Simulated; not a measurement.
# Mg3Tm3Ga3, PBE: a self-consistent calculation at fixed positions

Program: an electronic-structure code (development build), plane waves with its own PAW datasets. The cell is a slab in vacuum. It was generated, and needn't be a real material.

## Input

Lengths are in Å, energies in eV and positions fractional. Keys for the starting density, mixing and convergence are left out.

```yaml
crystal:
  lattice:
    - [7.15049, 0.0, 0.0]
    - [3.566183, 7.641483, 0.0]
    - [0.0, 0.0, 15.584193]
  atoms:
    - { symbol: Mg, position: [0.781643, 0.218148, 0.012162] }
    - { symbol: Mg, position: [0.071711, 0.556324, 0.132158] }
    - { symbol: Mg, position: [0.363286, 0.73304, 0.191979] }
    - { symbol: Tm, position: [0.557731, 0.274512, 0.21622] }
    - { symbol: Tm, position: [0.124853, 0.168951, 0.174224] }
    - { symbol: Tm, position: [0.623406, 0.884952, 0.078253] }
    - { symbol: Ga, position: [0.764857, 0.511447, 0.1288] }
    - { symbol: Ga, position: [0.361712, 0.27169, 0.043026] }
    - { symbol: Ga, position: [0.052183, 0.890703, 0.076453] }
kpoints:
  mp_grid: { grid: [3, 3, 1], shift: [0.0, 0.0, 0.0] }
magnetization:
  spin_polarized: false
scf:
  occupations: { method: fermi_dirac }
  lower_state_search: "off"
hamiltonian:
  pseudopotentials: { kind: paw }
  xc: pbe
basis:
  ecutwfc: 420
```

## Result

- Free energy: -55851.3504 eV per cell, -6205.7056 eV per atom (its zero depends on the PAW datasets)
- Energy extrapolated to zero smearing: -55850.7198 eV per cell
- Valence electrons: 138
- k-points at the start of the run: 5
- Spin: not polarised

Electrons near each atom are the smooth valence density's integral over a sphere (radii in Å: Mg 1.40, Tm 1.40, Ga 1.40). The spheres may overlap, only waves up to 11 Å⁻¹ are summed, and the values aren't ionic charges.

| Atom | Electrons |
|---|---|
| Mg 1 | 8.75 |
| Mg 2 | 9.00 |
| Mg 3 | 8.85 |
| Tm 4 | 20.81 |
| Tm 5 | 20.86 |
| Tm 6 | 20.82 |
| Ga 7 | 12.00 |
| Ga 8 | 11.84 |
| Ga 9 | 11.87 |

Long-wave Fourier components of the smooth valence density, as the integral over the cell of the density times exp(-iG·r), in electrons:

| h k l | d, Å | Re | Im |
|---|---|---|---|
| 0 0 1 | 15.584 | 87.5 | -88.5 |
| 0 0 2 | 7.792 | -1.70 | -89.7 |
| 0 1 0 | 7.641 | 10.7 | -25.5 |
| 0 1 1 | 6.861 | -6.80 | -9.69 |
| 0 1 -1 | 6.861 | 30.6 | -6.89 |
| 1 0 0 | 6.480 | -10.7 | 4.11 |
| 1 1 0 | 6.474 | -4.77 | 1.77 |
| 1 0 1 | 5.983 | -4.87 | 15.2 |
| 1 0 -1 | 5.983 | 1.17 | -1.00 |
| 1 1 1 | 5.978 | -14.0 | 2.54 |
| 1 1 -1 | 5.978 | -6.33 | 2.09 |
| 0 1 2 | 5.456 | 9.68 | 8.76 |
| 0 1 -2 | 5.456 | 16.1 | 20.2 |
| 0 0 3 | 5.195 | -35.2 | -31.4 |

This state isn't known to be the ground state. Spin polarisation was switched off, and a magnetic state may lie much lower.
